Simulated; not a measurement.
# Co2Br4Mo2C3Er2, r2SCAN: a self-consistent calculation at fixed positions

Program: an electronic-structure code (development build), plane waves with its own PAW datasets. The cell is a stack of two films. It was generated, and needn't be a real material.

## Input

Lengths are in Å, energies in eV and positions fractional. Keys for the starting density, mixing and convergence are left out.

```yaml
crystal:
  lattice:
    - [3.459854, -0.008338, 0.00889]
    - [-0.895946, -6.431177, -0.028826]
    - [0.030713, 0.051009, 12.211423]
  atoms:
    - { symbol: Co, position: [0.443616, 0.679206, 0.207683] }
    - { symbol: Co, position: [0.852043, 0.470924, 0.491687] }
    - { symbol: Br, position: [0.651981, 0.01929, 0.10395] }
    - { symbol: Br, position: [0.005438, 0.801929, 0.373731] }
    - { symbol: Br, position: [0.868272, 0.536378, 0.055598] }
    - { symbol: Br, position: [0.275922, 0.343837, 0.328585] }
    - { symbol: Mo, position: [0.527896, 0.286932, 0.927488] }
    - { symbol: Mo, position: [0.492498, 0.721944, 0.693385] }
    - { symbol: C, position: [0.524643, 0.498459, 0.812741] }
    - { symbol: Er, position: [0.003814, 0.249908, 0.726152] }
    - { symbol: Er, position: [0.022567, 0.750171, 0.891318] }
    - { symbol: C, position: [0.501256, 0.073518, 0.616607] }
    - { symbol: C, position: [0.982291, 0.565182, 0.621081] }
kpoints:
  mp_grid: { grid: [5, 3, 2], shift: [0.5, 0.5, 0.0] }
magnetization:
  spin_polarized: false
scf:
  occupations: { method: fermi_dirac }
  lower_state_search: standard
hamiltonian:
  pseudopotentials: { kind: paw }
  xc: r2scan
basis:
  ecutwfc: 500
```

## Result

- Free energy: -56311.5110 eV per cell, -4331.6547 eV per atom (its zero depends on the PAW datasets)
- Energy extrapolated to zero smearing: -56311.0100 eV per cell
- Valence electrons: 146
- k-points at the start of the run: 16
- Spin: not polarised

Electrons near each atom are the smooth valence density's integral over a sphere (radii in Å: Co 1.39, Br 1.40, Mo 1.40, C 1.06, Er 1.40). The spheres may overlap, only waves up to 11 Å⁻¹ are summed, and the values aren't ionic charges.

| Atom | Electrons |
|---|---|
| Co 1 | 16.06 |
| Co 2 | 16.58 |
| Br 3 | 6.10 |
| Br 4 | 6.01 |
| Br 5 | 6.39 |
| Br 6 | 6.05 |
| Mo 7 | 12.70 |
| Mo 8 | 12.66 |
| C 9 | 3.89 |
| Er 10 | 20.10 |
| Er 11 | 20.17 |
| C 12 | 3.25 |
| C 13 | 3.87 |

Long-wave Fourier components of the smooth valence density, as its integral over the cell times exp(-iG·r), in electrons:

| h k l | d, Å | Re | Im |
|---|---|---|---|
| 0 0 1 | 12.211 | 7.86 | 28.0 |
| 0 1 0 | 6.433 | -31.9 | 12.4 |
| 0 0 2 | 6.106 | -13.8 | 5.53 |
| 0 1 -1 | 5.711 | -4.34 | 8.64 |
| 0 1 1 | 5.672 | 24.0 | 9.85 |
| 0 1 -2 | 4.447 | -5.23 | -1.11 |
| 0 1 2 | 4.410 | -9.40 | -8.10 |
| 0 0 3 | 4.070 | -5.39 | 5.67 |
| 0 1 -3 | 3.453 | 34.7 | -10.8 |
| 1 0 0 | 3.428 | 10.2 | 7.20 |
| 0 1 3 | 3.427 | -7.92 | -18.0 |
| 1 0 1 | 3.304 | -12.0 | 15.2 |
| 1 0 -1 | 3.297 | -4.96 | -26.6 |
| 0 2 0 | 3.217 | -33.3 | -5.71 |

This state isn't known to be the ground state.
